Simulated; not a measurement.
# SrFeMn3, PBE: a self-consistent calculation at fixed positions

Program: an electronic-structure code (development build), plane waves with its own PAW datasets. The cell is a known structure type with other elements put in, at an estimated volume. It was generated, and needn't be a real material.

## Input

Lengths are in Å, energies in eV and positions fractional. Keys for the starting density, mixing and convergence are left out.

```yaml
crystal:
  lattice:
    - [0.0, 4.24514771, 0.0]
    - [4.24514771, 0.0, 0.0]
    - [2.12257335, 2.12257335, -4.97630513]
  atoms:
    - { symbol: Sr, position: [0.0, 0.0, 0.0] }
    - { symbol: Fe, position: [0.642, 0.642, 0.716], spin: 4, spin_axis: [0.36523, 0.36523, -0.85628] }
    - { symbol: Mn, position: [0.745, 0.245, 0.51], spin: -4.5, spin_axis: [0.36523, 0.36523, -0.85628] }
    - { symbol: Mn, position: [0.245, 0.745, 0.51], spin: 4.5, spin_axis: [0.36523, 0.36523, -0.85628] }
    - { symbol: Mn, position: [0.409, 0.409, 0.182], spin: -4.5, spin_axis: [0.36523, 0.36523, -0.85628] }
kpoints:
  mp_grid: { grid: [5, 5, 4], shift: [0.0, 0.0, 0.0] }
magnetization:
  noncollinear: true
  spin_orbit: false
scf:
  occupations: { method: gaussian, width: 0.0654 }
hamiltonian:
  pseudopotentials: { kind: paw }
  xc: pbe
basis:
  ecutwfc: 420
```

## Result

- Free energy: -19718.7595 eV per cell, -3943.7519 eV per atom (its zero depends on the PAW datasets)
- Energy extrapolated to zero smearing: -19718.7541 eV per cell
- Valence electrons: 71
- k-points at the start of the run: 51
- Spin: spinor wavefunctions
- Total spin moment of the cell: about (0.9, 0.9, -2.1) μB

Electrons near each atom are the smooth valence density's integral over a sphere (radii in Å: Sr 1.40, Fe 1.40, Mn 1.40). The spheres may overlap, only waves up to 11 Å⁻¹ are summed, and the values aren't ionic charges. The spin moments are the program's own, under a smooth weight round each atom that overlaps its neighbours', so an atom can show some of a neighbour's spin and they needn't add up to the total.

| Atom | Electrons | Spin moment (x, y, z), μB |
|---|---|---|
| Sr 1 | 8.16 | 0.00, 0.00, 0.01 |
| Fe 2 | 16.03 | -0.03, -0.03, 0.07 |
| Mn 3 | 14.40 | 0.97, 0.97, -2.28 |
| Mn 4 | 14.40 | 0.97, 0.97, -2.28 |
| Mn 5 | 14.35 | -1.06, -1.06, 2.49 |

Long-wave Fourier components of the smooth valence density, as its integral over the cell times exp(-iG·r), in electrons:

| h k l | d, Å | Re | Im |
|---|---|---|---|
| 0 0 1 | 4.976 | -16.2 | 3.63 |
| 0 1 0 | 3.905 | -12.1 | 3.72 |
| 0 1 1 | 3.905 | -12.1 | -3.72 |
| 1 0 0 | 3.905 | -12.1 | 3.72 |
| 1 0 1 | 3.905 | -12.1 | -3.72 |
| 1 1 1 | 3.002 | 5.77 | 0.00 |
| 1 -1 0 | 3.002 | 5.77 | 0.00 |
| 0 1 2 | 2.614 | 14.6 | 4.63 |
| 1 0 2 | 2.614 | 14.6 | 4.63 |
| 0 1 -1 | 2.614 | 14.6 | -4.63 |
| 1 0 -1 | 2.614 | 14.6 | -4.63 |
| 1 1 2 | 2.570 | 24.0 | 0.46 |
| 1 1 0 | 2.570 | 24.0 | -0.46 |
| 1 -1 1 | 2.570 | 24.0 | 0.46 |

This state isn't known to be the ground state.
